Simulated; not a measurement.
# Eu2S4Rb2, PBE: a self-consistent calculation at fixed positions

Program: an electronic-structure code (development build), plane waves with its own PAW datasets. The cell matches entry 4030795 of the Crystallography Open Database, at 1.009 times its volume per atom.

## Input

Lengths are in Å, energies in eV and positions fractional. Keys for the starting density, mixing and convergence are left out.

```yaml
crystal:
  lattice:
    - [2.06930862, -1.1947223, 15.30666481]
    - [-2.06930862, 1.19471227, 7.65333241]
    - [2.06930862, 3.58414684, 0.0]
  atoms:
    - { symbol: Eu, position: [0.0, 0.5, 0.5], spin: -4.36 }
    - { symbol: Eu, position: [0.5, 0.5, 0.0], spin: -4.36 }
    - { symbol: S, position: [0.2319, 0.2319, 0.0] }
    - { symbol: S, position: [0.7319, 0.2319, 0.5] }
    - { symbol: S, position: [0.2681, 0.7681, 0.5] }
    - { symbol: S, position: [0.7681, 0.7681, 0.0] }
    - { symbol: Rb, position: [0.0, 0.0, 0.0] }
    - { symbol: Rb, position: [0.5, 0.0, 0.5] }
kpoints:
  mp_grid: { grid: [3, 5, 4], shift: [0.0, 0.5, 0.5] }
magnetization:
  spin_polarized: true
scf:
  occupations: { method: fermi_dirac }
  lower_state_search: "off"
hamiltonian:
  pseudopotentials: { kind: paw }
  xc: pbe
basis:
  ecutwfc: 420
```

## Result

- Free energy: -27688.8154 eV per cell, -3461.1019 eV per atom (its zero depends on the PAW datasets)
- Valence electrons: 76
- Spin: collinear
- Total spin moment of the cell: about -12.0 μB

Electrons near each atom are the smooth valence density's integral over a sphere (radii in Å: Eu 1.40, S 1.32, Rb 1.40). The spheres may overlap, only waves up to 11 Å⁻¹ are summed, and the values aren't ionic charges. The spin moments are the program's own, from other spheres that don't overlap.

| Atom | Electrons | Spin moment, μB |
|---|---|---|
| Eu 1 | 14.71 | -6.30 |
| Eu 2 | 14.71 | -6.30 |
| S 3 | 5.34 | 0.17 |
| S 4 | 5.34 | 0.17 |
| S 5 | 5.34 | 0.17 |
| S 6 | 5.34 | 0.17 |
| Rb 7 | 7.48 | 0.01 |
| Rb 8 | 7.48 | 0.01 |

Long-wave Fourier components of the smooth valence density, as its integral over the cell times exp(-iG·r), in electrons:

| h k l | d, Å | Re | Im |
|---|---|---|---|
| 2 1 0 | 7.653 | -22.2 | 0.00 |
| 4 2 0 | 3.827 | 22.1 | 0.00 |
| 0 1 0 | 3.541 | -10.2 | 0.00 |
| 1 0 -1 | 3.541 | -10.2 | 0.00 |
| 1 0 1 | 3.541 | -10.2 | 0.00 |
| 2 0 0 | 3.421 | 18.3 | 0.00 |
| 1 1 -1 | 3.421 | 18.3 | 0.00 |
| 1 1 1 | 3.421 | 18.3 | 0.00 |
| 3 1 -1 | 3.040 | 37.9 | 0.00 |
| 3 1 1 | 3.040 | 37.9 | 0.00 |
| 2 2 0 | 3.040 | 37.9 | 0.00 |
| 4 1 0 | 2.825 | -5.40 | 0.00 |
| 3 2 -1 | 2.825 | -5.40 | 0.00 |
| 3 2 1 | 2.825 | -5.40 | 0.00 |

This state isn't known to be the ground state.
